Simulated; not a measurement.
# O7Nb4Te, a composed functional: a self-consistent calculation at fixed positions

Program: an electronic-structure code (development build), plane waves with its own PAW datasets. The cell is a known structure type with other elements put in, at an estimated volume. It was generated, and needn't be a real material.

## Input

Lengths are in Å, energies in eV and positions fractional. Keys for the starting density, mixing and convergence are left out.

```yaml
crystal:
  lattice:
    - [0.0, 4.137775, 4.137775]
    - [4.137775, 0.0, 4.137775]
    - [4.137775, 4.137775, 0.0]
  atoms:
    - { symbol: O, position: [0.75, 0.75, 0.75] }
    - { symbol: O, position: [0.7468, 0.2532, 0.2532] }
    - { symbol: O, position: [0.7468, 0.2532, 0.7468] }
    - { symbol: O, position: [0.2532, 0.7468, 0.7468] }
    - { symbol: O, position: [0.2532, 0.7468, 0.2532] }
    - { symbol: O, position: [0.7468, 0.7468, 0.2532] }
    - { symbol: O, position: [0.2532, 0.2532, 0.7468] }
    - { symbol: Nb, position: [0.627, 0.627, 0.627] }
    - { symbol: Nb, position: [0.119, 0.627, 0.627] }
    - { symbol: Nb, position: [0.627, 0.627, 0.119] }
    - { symbol: Nb, position: [0.627, 0.119, 0.627] }
    - { symbol: Te, position: [0.0, 0.0, 0.0] }
kpoints:
  mp_grid: { grid: [4, 4, 4], shift: [0.0, 0.0, 0.0] }
magnetization:
  spin_polarized: false
scf:
  occupations: { method: gaussian, width: 0.0146 }
  lower_state_search: "off"
hamiltonian:
  pseudopotentials: { kind: paw }
  xc: { exchange: b88, correlation: pbe }
basis:
  ecutwfc: 420
```

## Result

- Free energy: -29230.2742 eV per cell, -2435.8562 eV per atom (its zero depends on the PAW datasets)
- Energy extrapolated to zero smearing: -29230.2727 eV per cell
- Valence electrons: 110
- k-points at the start of the run: 8
- Spin: not polarised

Electrons near each atom are the smooth valence density's integral over a sphere (radii in Å: O 0.95, Nb 1.40, Te 1.40). The spheres may overlap, only waves up to 11 Å⁻¹ are summed, and the values aren't ionic charges.

| Atom | Electrons |
|---|---|
| O 1 | 6.60 |
| O 2 | 6.06 |
| O 3 | 6.06 |
| O 4 | 6.06 |
| O 5 | 6.06 |
| O 6 | 6.06 |
| O 7 | 6.06 |
| Nb 8 | 13.80 |
| Nb 9 | 13.80 |
| Nb 10 | 13.80 |
| Nb 11 | 13.80 |
| Te 12 | 14.53 |

Long-wave Fourier components of the smooth valence density, as its integral over the cell times exp(-iG·r), in electrons:

| h k l | d, Å | Re | Im |
|---|---|---|---|
| 0 0 1 | 4.778 | -1.62 | 19.8 |
| 0 1 0 | 4.778 | -1.62 | 19.8 |
| 1 0 0 | 4.778 | -1.62 | 19.8 |
| 1 1 1 | 4.778 | -1.62 | -19.8 |
| 0 1 1 | 4.138 | 15.9 | 0.00 |
| 1 0 1 | 4.138 | 15.9 | 0.00 |
| 1 1 0 | 4.138 | 15.9 | 0.00 |
| 0 1 -1 | 2.926 | 4.95 | 0.00 |
| 1 0 -1 | 2.926 | 4.95 | 0.00 |
| 1 1 2 | 2.926 | 4.95 | 0.00 |
| 1 2 1 | 2.926 | 4.95 | 0.00 |
| 1 -1 0 | 2.926 | 4.95 | 0.00 |
| 2 1 1 | 2.926 | 4.95 | 0.00 |
| 0 1 2 | 2.495 | 15.7 | 3.77 |

This state isn't known to be the ground state.
